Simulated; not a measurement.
# PrCuGa3, r2SCAN: a self-consistent calculation at fixed positions

Program: an electronic-structure code (development build), plane waves with its own PAW datasets. The cell matches entry 4344613 of the Crystallography Open Database, at 0.978 times its volume per atom.

## Input

Lengths are in Å, energies in eV and positions fractional. Keys for the starting density, mixing and convergence are left out.

```yaml
crystal:
  lattice:
    - [0.0, 4.178466, 0.0]
    - [4.178466, 0.0, 0.0]
    - [2.089233, 2.089233, -5.206206]
  atoms:
    - { symbol: Pr, position: [0.1486, 0.1486, 0.7028] }
    - { symbol: Cu, position: [0.51808, 0.51808, 0.96384] }
    - { symbol: Ga, position: [0.89842, 0.39842, 0.20316] }
    - { symbol: Ga, position: [0.39842, 0.89842, 0.20316] }
    - { symbol: Ga, position: [0.7444, 0.7444, 0.5112] }
kpoints:
  mp_grid: { grid: [5, 5, 4], shift: [0.0, 0.0, 0.5] }
magnetization:
  spin_polarized: false
scf:
  occupations: { method: gaussian, width: 0.0207 }
  lower_state_search: standard
hamiltonian:
  pseudopotentials: { kind: paw }
  xc: r2scan
basis:
  ecutwfc: 500
```

## Result

- Free energy: -24952.0275 eV per cell, -4990.4055 eV per atom (its zero depends on the PAW datasets)
- Energy extrapolated to zero smearing: -24952.0251 eV per cell
- Valence electrons: 71
- k-points at the start of the run: 30
- Spin: not polarised

Electrons near each atom are the smooth valence density's integral over a sphere (radii in Å: Pr 1.40, Cu 1.40, Ga 1.40). The spheres may overlap, only waves up to 11 Å⁻¹ are summed, and the values aren't ionic charges.

| Atom | Electrons |
|---|---|
| Pr 1 | 10.36 |
| Cu 2 | 18.93 |
| Ga 3 | 12.25 |
| Ga 4 | 12.25 |
| Ga 5 | 12.39 |

Long-wave Fourier components of the smooth valence density, as its integral over the cell times exp(-iG·r), in electrons:

| h k l | d, Å | Re | Im |
|---|---|---|---|
| 0 0 1 | 5.206 | 9.32 | -7.87 |
| 0 1 0 | 3.878 | -11.9 | 6.08 |
| 0 1 1 | 3.878 | -11.9 | -6.08 |
| 1 0 0 | 3.878 | -11.9 | 6.08 |
| 1 0 1 | 3.878 | -11.9 | -6.08 |
| 1 1 1 | 2.955 | 10.8 | 0.00 |
| 1 -1 0 | 2.955 | 10.8 | 0.00 |
| 0 1 2 | 2.670 | -16.4 | 5.41 |
| 0 1 -1 | 2.670 | -16.4 | -5.41 |
| 1 0 2 | 2.670 | -16.4 | 5.41 |
| 1 0 -1 | 2.670 | -16.4 | -5.41 |
| 0 0 2 | 2.603 | 2.99 | -6.95 |
| 1 1 0 | 2.570 | -1.24 | -23.6 |
| 1 1 2 | 2.570 | -1.24 | 23.6 |

This state isn't known to be the ground state.
